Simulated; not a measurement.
# Ca16O15, r2SCAN: a self-consistent calculation at fixed positions

Program: an electronic-structure code (development build), plane waves with its own PAW datasets. The cell is a crystal's, with a point defect. It was generated, and needn't be a real material.

## Input

Lengths are in Å, energies in eV and positions fractional. Keys for the starting density, mixing and convergence are left out.

```yaml
crystal:
  lattice:
    - [-4.82881401, 4.82881401, 4.82881401]
    - [4.82881401, -4.82881401, 4.82881401]
    - [4.82881401, 4.82881401, -4.82881401]
  atoms:
    - { symbol: Ca, position: [0.992253465, 0.992253465, 0.0], spin: 0.1667 }
    - { symbol: Ca, position: [0.992253465, 0.25, 0.742253465], spin: 0.1667 }
    - { symbol: Ca, position: [0.0, 0.5, 0.5] }
    - { symbol: Ca, position: [0.0, 0.75, 0.25] }
    - { symbol: Ca, position: [0.25, 0.992253465, 0.742253465], spin: 0.1667 }
    - { symbol: Ca, position: [0.25, 0.25, 0.5] }
    - { symbol: Ca, position: [0.25, 0.507746535, 0.257746535], spin: 0.1667 }
    - { symbol: Ca, position: [0.25, 0.75, 0.0] }
    - { symbol: Ca, position: [0.5, 0.0, 0.5] }
    - { symbol: Ca, position: [0.507746535, 0.25, 0.257746535], spin: 0.1667 }
    - { symbol: Ca, position: [0.507746535, 0.507746535, 0.0], spin: 0.1667 }
    - { symbol: Ca, position: [0.5, 0.75, 0.75] }
    - { symbol: Ca, position: [0.75, 0.0, 0.25] }
    - { symbol: Ca, position: [0.75, 0.25, 0.0] }
    - { symbol: Ca, position: [0.75, 0.5, 0.75] }
    - { symbol: Ca, position: [0.75, 0.75, 0.5] }
    - { symbol: O, position: [0.5, 0.5, 0.5] }
    - { symbol: O, position: [0.5, 0.75, 0.25] }
    - { symbol: O, position: [0.5, 0.0, 0.0] }
    - { symbol: O, position: [0.5, 0.25, 0.75] }
    - { symbol: O, position: [0.75, 0.5, 0.25] }
    - { symbol: O, position: [0.75, 0.75, 0.0] }
    - { symbol: O, position: [0.75, 0.0, 0.75] }
    - { symbol: O, position: [0.75, 0.25, 0.5] }
    - { symbol: O, position: [0.0, 0.5, 0.0] }
    - { symbol: O, position: [0.0, 0.75, 0.75] }
    - { symbol: O, position: [0.0, 0.0, 0.5] }
    - { symbol: O, position: [0.0, 0.25, 0.25] }
    - { symbol: O, position: [0.25, 0.5, 0.75] }
    - { symbol: O, position: [0.25, 0.75, 0.5] }
    - { symbol: O, position: [0.25, 0.0, 0.25] }
kpoints:
  mp_grid: { grid: [3, 3, 3], shift: [0.0, 0.0, 0.0] }
magnetization:
  spin_polarized: true
scf:
  occupations: { method: fermi_dirac, width: 0.0422 }
hamiltonian:
  pseudopotentials: { kind: paw }
  xc: r2scan
basis:
  ecutwfc: 500
total_charge: 1
```

## Result

- Free energy: -37742.5733 eV per cell, -1217.5024 eV per atom (its zero depends on the PAW datasets)
- Energy extrapolated to zero smearing: -37742.5733 eV per cell
- Valence electrons: 249
- k-points at the start of the run: 4
- Spin: collinear

Electrons near each atom are the smooth valence density's integral over a sphere (radii in Å: Ca 1.40, O 0.95). The spheres may overlap, only waves up to 11 Å⁻¹ are summed, and the values aren't ionic charges. The spin moments are the program's own, from other spheres that don't overlap.

| Atom | Electrons | Spin moment, μB |
|---|---|---|
| Ca 1 | 8.59 | -0.02 |
| Ca 2 | 8.59 | -0.02 |
| Ca 3 | 8.60 | 0.00 |
| Ca 4 | 8.60 | 0.00 |
| Ca 5 | 8.59 | -0.02 |
| Ca 6 | 8.60 | 0.00 |
| Ca 7 | 8.59 | -0.02 |
| Ca 8 | 8.60 | 0.00 |
| Ca 9 | 8.60 | 0.00 |
| Ca 10 | 8.59 | -0.02 |
| Ca 11 | 8.59 | -0.02 |
| Ca 12 | 8.60 | 0.00 |
| Ca 13 | 8.60 | 0.00 |
| Ca 14 | 8.60 | 0.00 |
| Ca 15 | 8.60 | 0.00 |
| Ca 16 | 8.60 | 0.00 |
| O 17 | 5.68 | -0.01 |
| O 18 | 5.68 | -0.01 |
| O 19 | 5.68 | -0.01 |
| O 20 | 5.68 | -0.01 |
| O 21 | 5.68 | -0.01 |
| O 22 | 5.70 | -0.01 |
| O 23 | 5.68 | -0.01 |
| O 24 | 5.70 | -0.01 |
| O 25 | 5.68 | -0.01 |
| O 26 | 5.68 | -0.01 |
| O 27 | 5.68 | -0.01 |
| O 28 | 5.68 | -0.01 |
| O 29 | 5.68 | -0.01 |
| O 30 | 5.70 | -0.01 |
| O 31 | 5.68 | -0.01 |

Long-wave Fourier components of the smooth valence density, as its integral over the cell times exp(-iG·r), in electrons:

| h k l | d, Å | Re | Im |
|---|---|---|---|
| 0 0 1 | 6.829 | -7.55 | 0.00 |
| 0 1 0 | 6.829 | 0.00 | 7.55 |
| 0 1 -1 | 6.829 | 0.00 | 7.55 |
| 1 0 0 | 6.829 | 0.00 | 7.55 |
| 1 0 -1 | 6.829 | 0.00 | 7.55 |
| 1 -1 0 | 6.829 | -7.55 | 0.00 |
| 1 1 -1 | 4.829 | 5.62 | 0.00 |
| 1 -1 1 | 4.829 | -5.62 | 0.00 |
| 1 -1 -1 | 4.829 | -5.62 | 0.00 |
| 0 2 -1 | 3.943 | 6.53 | 0.00 |
| 1 1 0 | 3.943 | 6.53 | 0.00 |
| 1 1 -2 | 3.943 | 6.53 | 0.00 |
| 2 0 -1 | 3.943 | 6.53 | 0.00 |
| 0 1 1 | 3.943 | 0.00 | 6.53 |

This state isn't known to be the ground state.
